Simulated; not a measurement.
# Sc2Ca2Na2, a composed functional: a self-consistent calculation at fixed positions

Program: an electronic-structure code (development build), plane waves with its own PAW datasets. The cell is a known structure type with other elements put in, at an estimated volume, with no exact symmetry. It was generated, and needn't be a real material.

## Input

Lengths are in Å, energies in eV and positions fractional. Keys for the starting density, mixing and convergence are left out.

```yaml
crystal:
  lattice:
    - [-0.02447136, 4.3392071, 0.0623129]
    - [4.27448451, -0.02447136, -0.00744868]
    - [2.1386905, 2.04289697, -8.25183733]
  atoms:
    - { symbol: Sc, position: [0.487068, 0.004506, 0.002639] }
    - { symbol: Sc, position: [0.990811, 0.448285, 0.011887] }
    - { symbol: Ca, position: [0.306368, 0.347162, 0.360627] }
    - { symbol: Ca, position: [0.668596, 0.63471, 0.65516] }
    - { symbol: Na, position: [0.120802, 0.15727, 0.74075] }
    - { symbol: Na, position: [0.893801, 0.876541, 0.260352] }
kpoints:
  mp_grid: { grid: [4, 4, 2], shift: [0.5, 0.5, 0.5] }
magnetization:
  spin_polarized: false
scf:
  occupations: { method: cold, width: 0.2599 }
  lower_state_search: "off"
hamiltonian:
  pseudopotentials: { kind: paw }
  xc: { exchange: { rpw86: 0.49, pbe: 0.51 }, correlation: lda }
basis:
  ecutwfc: 420
```

## Result

- Free energy: -11031.2582 eV per cell, -1838.5430 eV per atom (its zero depends on the PAW datasets)
- Energy extrapolated to zero smearing: -11031.2243 eV per cell
- Valence electrons: 60
- k-points at the start of the run: 16
- Spin: not polarised

Electrons near each atom are the smooth valence density's integral over a sphere (radii in Å: Sc 1.40, Ca 1.40, Na 1.40). The spheres may overlap, only waves up to 11 Å⁻¹ are summed, and the values aren't ionic charges.

| Atom | Electrons |
|---|---|
| Sc 1 | 9.60 |
| Sc 2 | 9.61 |
| Ca 3 | 8.48 |
| Ca 4 | 8.48 |
| Na 5 | 8.56 |
| Na 6 | 8.57 |

Long-wave Fourier components of the smooth valence density, as its integral over the cell times exp(-iG·r), in electrons:

| h k l | d, Å | Re | Im |
|---|---|---|---|
| 0 0 1 | 8.277 | 8.26 | -0.38 |
| 1 0 0 | 4.225 | 5.39 | -1.18 |
| 1 0 1 | 4.167 | 2.39 | -1.30 |
| 0 1 1 | 4.142 | 7.46 | -3.58 |
| 0 0 2 | 4.138 | -2.82 | -0.96 |
| 0 1 0 | 4.135 | 1.16 | -4.30 |
| 1 0 -1 | 3.458 | 2.26 | 2.19 |
| 0 1 2 | 3.384 | 1.45 | -0.98 |
| 0 1 -1 | 3.374 | 1.52 | -0.33 |
| 1 0 2 | 3.364 | 0.53 | -0.60 |
| 1 -1 0 | 3.062 | 11.7 | 1.99 |
| 1 1 1 | 3.027 | 11.8 | -3.21 |
| 1 -1 -1 | 2.893 | -18.8 | -0.11 |
| 1 1 0 | 2.859 | -16.6 | -3.14 |

This state isn't known to be the ground state.
